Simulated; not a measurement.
# Cu4CdYb, r2SCAN: a self-consistent calculation at fixed positions

Program: an electronic-structure code (development build), plane waves with its own PAW datasets. The cell matches entry 7222719 of the Crystallography Open Database, at 0.979 times its volume per atom.

## Input

Lengths are in Å, energies in eV and positions fractional. Keys for the starting density, mixing and convergence are left out.

```yaml
crystal:
  lattice:
    - [0.0, 3.540185, 3.540185]
    - [3.540185, 0.0, 3.540185]
    - [3.540185, 3.540185, 0.0]
  atoms:
    - { symbol: Cu, position: [0.37413, 0.37413, 0.37413] }
    - { symbol: Cu, position: [0.87761, 0.37413, 0.37413] }
    - { symbol: Cu, position: [0.37413, 0.37413, 0.87761] }
    - { symbol: Cu, position: [0.37413, 0.87761, 0.37413] }
    - { symbol: Cd, position: [0.0, 0.0, 0.0] }
    - { symbol: Yb, position: [0.75, 0.75, 0.75] }
kpoints:
  mp_grid: { grid: [5, 5, 5], shift: [0.0, 0.0, 0.0] }
magnetization:
  spin_polarized: false
scf:
  occupations: { method: fermi_dirac }
  lower_state_search: standard
hamiltonian:
  pseudopotentials: { kind: paw }
  xc: r2scan
basis:
  ecutwfc: 500
```

## Result

- Free energy: -48600.1807 eV per cell, -8100.0301 eV per atom (its zero depends on the PAW datasets)
- Energy extrapolated to zero smearing: -48600.0680 eV per cell
- Valence electrons: 120
- k-points at the start of the run: 10
- Spin: not polarised

Electrons near each atom are the smooth valence density's integral over a sphere (radii in Å: Cu 1.40, Cd 1.40, Yb 1.40). The spheres may overlap, only waves up to 11 Å⁻¹ are summed, and the values aren't ionic charges.

| Atom | Electrons |
|---|---|
| Cu 1 | 18.77 |
| Cu 2 | 18.77 |
| Cu 3 | 18.77 |
| Cu 4 | 18.77 |
| Cd 5 | 18.72 |
| Yb 6 | 22.00 |

Long-wave Fourier components of the smooth valence density, as its integral over the cell times exp(-iG·r), in electrons:

| h k l | d, Å | Re | Im |
|---|---|---|---|
| 0 1 0 | 4.088 | -6.81 | -4.37 |
| 1 0 0 | 4.088 | -6.81 | -4.37 |
| 1 1 1 | 4.088 | -6.81 | 4.37 |
| 0 0 1 | 4.088 | -6.81 | -4.37 |
| 0 1 1 | 3.540 | -3.74 | 0.00 |
| 1 0 1 | 3.540 | -3.74 | 0.00 |
| 1 1 0 | 3.540 | -3.74 | 0.00 |
| 0 1 -1 | 2.503 | 26.2 | 0.00 |
| 1 0 -1 | 2.503 | 26.2 | 0.00 |
| 1 1 2 | 2.503 | 26.2 | 0.00 |
| 1 2 1 | 2.503 | 26.2 | 0.00 |
| 1 -1 0 | 2.503 | 26.2 | 0.00 |
| 2 1 1 | 2.503 | 26.2 | 0.00 |
| 0 2 1 | 2.135 | 26.9 | -29.5 |

This state isn't known to be the ground state.
